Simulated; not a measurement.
# F6BaPb, Hartree-Fock: a self-consistent calculation at fixed positions

Program: an electronic-structure code (development build), plane waves with its own PAW datasets. The cell is strained, with displaced atoms. It was generated, and needn't be a real material.

## Input

Lengths are in Å, energies in eV and positions fractional. Keys for the starting density, mixing and convergence are left out.

```yaml
crystal:
  lattice:
    - [5.077402, -0.028193, 0.057255]
    - [-0.631816, 4.964097, -0.03854]
    - [-0.543717, -0.697669, 4.921093]
  atoms:
    - { symbol: F, position: [0.26767, 0.27705, 0.856691] }
    - { symbol: F, position: [0.857245, 0.259372, 0.273978] }
    - { symbol: F, position: [0.280867, 0.860062, 0.286257] }
    - { symbol: F, position: [0.740029, 0.73643, 0.141411] }
    - { symbol: F, position: [0.732618, 0.143308, 0.734355] }
    - { symbol: F, position: [0.141417, 0.744431, 0.719889] }
    - { symbol: Ba, position: [0.498802, 0.503182, 0.495665] }
    - { symbol: Pb, position: [0.995406, 0.996627, 0.995791] }
kpoints:
  mp_grid: { grid: [2, 2, 2], shift: [0, 0, 0] }
magnetization:
  spin_polarized: false
scf:
  occupations: { method: methfessel_paxton, width: 0.0203 }
hamiltonian:
  pseudopotentials: { kind: paw }
  xc: hf
basis:
  ecutwfc: 420
```

## Result

The hybrid ran on the mesh above. Its free energy and density were then corrected to a 4×4×4 mesh, by adding the change that a PBE run showed between the two meshes.

- Free energy: -22456.1952 eV per cell, -2807.0244 eV per atom (its zero depends on the PAW datasets)
- Valence electrons: 66
- k-points at the start of the run: 8
- Spin: not polarised

Electrons near each atom are the smooth valence density's integral over a sphere (radii in Å: F 0.96, Ba 1.40, Pb 1.40). The spheres may overlap, only waves up to 11 Å⁻¹ are summed, and the values aren't ionic charges.

| Atom | Electrons |
|---|---|
| F 1 | 6.84 |
| F 2 | 6.85 |
| F 3 | 6.83 |
| F 4 | 6.87 |
| F 5 | 6.85 |
| F 6 | 6.85 |
| Ba 7 | 7.30 |
| Pb 8 | 12.10 |

Long-wave Fourier components of the smooth valence density, as the integral over the cell of the density times exp(-iG·r), in electrons:

| h k l | d, Å | Re | Im |
|---|---|---|---|
| 1 0 0 | 4.999 | 9.11 | 0.37 |
| 0 0 1 | 4.922 | 7.86 | 0.23 |
| 0 1 0 | 4.907 | 10.0 | 0.31 |
| 1 -1 0 | 3.791 | 5.21 | 0.60 |
| 0 1 -1 | 3.763 | 4.43 | -0.72 |
| 1 0 -1 | 3.731 | 4.73 | 0.66 |
| 1 0 1 | 3.320 | 17.2 | 1.80 |
| 1 1 0 | 3.270 | 17.1 | 0.61 |
| 0 1 1 | 3.245 | 16.3 | -0.56 |
| 1 -1 1 | 3.041 | 14.6 | 0.93 |
| 1 1 -1 | 2.973 | 11.7 | 0.62 |
| 1 -1 -1 | 2.967 | 13.3 | 0.18 |
| 1 1 1 | 2.529 | -20.1 | 1.82 |
| 2 0 0 | 2.500 | -12.9 | 1.66 |

This state isn't known to be the ground state.
